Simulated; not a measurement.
# Zn2Al4O8, r2SCAN: a self-consistent calculation at fixed positions

Program: an electronic-structure code (development build), plane waves with its own PAW datasets. The cell matches entry 9006214 of the Crystallography Open Database, at 1.034 times its volume per atom.

## Input

Lengths are in Å, energies in eV and positions fractional. Keys for the starting density, mixing and convergence are left out.

```yaml
crystal:
  lattice:
    - [0.0, 4.08891312, 4.08891312]
    - [4.08891312, 0.0, 4.08891312]
    - [4.08891312, 4.08891312, 0.0]
  atoms:
    - { symbol: Zn, position: [0.125, 0.125, 0.125] }
    - { symbol: Zn, position: [0.875, 0.875, 0.875] }
    - { symbol: Al, position: [0.5, 0.5, 0.5] }
    - { symbol: Al, position: [0.0, 0.5, 0.5] }
    - { symbol: Al, position: [0.5, 0.5, 0.0] }
    - { symbol: Al, position: [0.5, 0.0, 0.5] }
    - { symbol: O, position: [0.2639, 0.2639, 0.2639] }
    - { symbol: O, position: [0.2917, 0.7361, 0.7361] }
    - { symbol: O, position: [0.2639, 0.2639, 0.7083] }
    - { symbol: O, position: [0.7361, 0.2917, 0.7361] }
    - { symbol: O, position: [0.7083, 0.2639, 0.2639] }
    - { symbol: O, position: [0.7361, 0.7361, 0.7361] }
    - { symbol: O, position: [0.2639, 0.7083, 0.2639] }
    - { symbol: O, position: [0.7361, 0.7361, 0.2917] }
kpoints:
  mp_grid: { grid: [4, 4, 4], shift: [0.0, 0.0, 0.0] }
magnetization:
  spin_polarized: false
scf:
  occupations: { method: fermi_dirac, width: 0.0468 }
  lower_state_search: "off"
hamiltonian:
  pseudopotentials: { kind: paw }
  xc: r2scan
basis:
  ecutwfc: 500
```

## Result

- Free energy: -13381.2805 eV per cell, -955.8058 eV per atom (its zero depends on the PAW datasets)
- Energy extrapolated to zero smearing: -13381.2805 eV per cell
- Valence electrons: 84
- k-points at the start of the run: 8
- Spin: not polarised

Electrons near each atom are the smooth valence density's integral over a sphere (radii in Å: Zn 1.40, Al 1.40, O 0.95). The spheres may overlap, only waves up to 11 Å⁻¹ are summed, and the values aren't ionic charges.

| Atom | Electrons |
|---|---|
| Zn 1 | 11.81 |
| Zn 2 | 11.81 |
| Al 3 | 3.58 |
| Al 4 | 3.58 |
| Al 5 | 3.58 |
| Al 6 | 3.58 |
| O 7 | 5.87 |
| O 8 | 5.87 |
| O 9 | 5.87 |
| O 10 | 5.87 |
| O 11 | 5.87 |
| O 12 | 5.87 |
| O 13 | 5.87 |
| O 14 | 5.87 |

Long-wave Fourier components of the smooth valence density, as its integral over the cell times exp(-iG·r), in electrons:

| h k l | d, Å | Re | Im |
|---|---|---|---|
| 0 0 1 | 4.721 | 5.74 | 0.00 |
| 0 1 0 | 4.721 | 5.74 | 0.00 |
| 1 0 0 | 4.721 | 5.74 | 0.00 |
| 1 1 1 | 4.721 | -5.74 | 0.00 |
| 0 1 -1 | 2.891 | 17.6 | 0.00 |
| 1 0 -1 | 2.891 | 17.6 | 0.00 |
| 1 1 2 | 2.891 | -17.6 | 0.00 |
| 1 2 1 | 2.891 | -17.6 | 0.00 |
| 1 -1 0 | 2.891 | 17.6 | 0.00 |
| 2 1 1 | 2.891 | -17.6 | 0.00 |
| 1 1 -1 | 2.466 | 9.45 | 0.00 |
| 1 2 0 | 2.466 | -9.45 | 0.00 |
| 2 1 0 | 2.466 | -9.45 | 0.00 |
| 2 2 1 | 2.466 | -9.45 | 0.00 |

This state isn't known to be the ground state.
